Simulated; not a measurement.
# Th2Br8, PBEsol: a self-consistent calculation at fixed positions

Program: an electronic-structure code (development build), plane waves with its own PAW datasets. The cell is disordered. It was generated, and needn't be a real material.

## Input

Lengths are in Å, energies in eV and positions fractional. Keys for the starting density, mixing and convergence are left out.

```yaml
crystal:
  lattice:
    - [6.429408, 1.696765, -0.128512]
    - [-0.146124, 7.317469, 0.459944]
    - [0.597457, 0.059701, 7.644716]
  atoms:
    - { symbol: Th, position: [0.936975, 0.163411, 0.73641] }
    - { symbol: Th, position: [0.418528, 0.280165, 0.389215] }
    - { symbol: Br, position: [0.488781, 0.955109, 0.773899] }
    - { symbol: Br, position: [0.90514, 0.67262, 0.706396] }
    - { symbol: Br, position: [0.475082, 0.546817, 0.754129] }
    - { symbol: Br, position: [0.510472, 0.678623, 0.110795] }
    - { symbol: Br, position: [0.768945, 0.825616, 0.349391] }
    - { symbol: Br, position: [0.212547, 0.818393, 0.42659] }
    - { symbol: Br, position: [0.127144, 0.544656, 0.036622] }
    - { symbol: Br, position: [0.951087, 0.152917, 0.211917] }
kpoints:
  mp_grid: { grid: [3, 3, 3], shift: [0.0, 0.5, 0.5] }
magnetization:
  spin_polarized: false
scf:
  occupations: { method: methfessel_paxton, width: 0.2631 }
  lower_state_search: "off"
hamiltonian:
  pseudopotentials: { kind: paw }
  xc: pbesol
basis:
  ecutwfc: 420
```

## Result

- Free energy: -48003.8994 eV per cell, -4800.3899 eV per atom (its zero depends on the PAW datasets)
- Energy extrapolated to zero smearing: -48003.9434 eV per cell
- Valence electrons: 80
- k-points at the start of the run: 14
- Spin: not polarised

Electrons near each atom are the smooth valence density's integral over a sphere (radii in Å: Th 1.40, Br 1.40). The spheres may overlap, only waves up to 11 Å⁻¹ are summed, and the values aren't ionic charges.

| Atom | Electrons |
|---|---|
| Th 1 | 8.25 |
| Th 2 | 8.24 |
| Br 3 | 5.93 |
| Br 4 | 5.95 |
| Br 5 | 5.92 |
| Br 6 | 5.89 |
| Br 7 | 5.89 |
| Br 8 | 5.94 |
| Br 9 | 5.91 |
| Br 10 | 5.95 |

Long-wave Fourier components of the smooth valence density, as its integral over the cell times exp(-iG·r), in electrons:

| h k l | d, Å | Re | Im |
|---|---|---|---|
| 0 0 1 | 7.643 | -5.72 | 2.46 |
| 0 1 0 | 7.118 | 0.44 | 4.86 |
| 1 0 0 | 6.460 | -0.47 | -0.92 |
| 1 1 0 | 5.451 | 3.82 | 1.16 |
| 0 1 1 | 5.363 | -8.04 | 1.54 |
| 0 1 -1 | 5.067 | -6.77 | 3.10 |
| 1 0 1 | 5.042 | -2.20 | 1.52 |
| 1 0 -1 | 4.832 | 5.28 | -0.93 |
| 1 1 1 | 4.616 | 5.00 | -6.41 |
| 1 -1 0 | 4.313 | 5.47 | 9.08 |
| 1 1 -1 | 4.279 | -4.79 | -5.27 |
| 0 0 2 | 3.821 | -13.8 | 2.77 |
| 1 -1 -1 | 3.765 | -4.21 | 15.2 |
| 1 -1 1 | 3.748 | -4.35 | 6.26 |

This state isn't known to be the ground state.
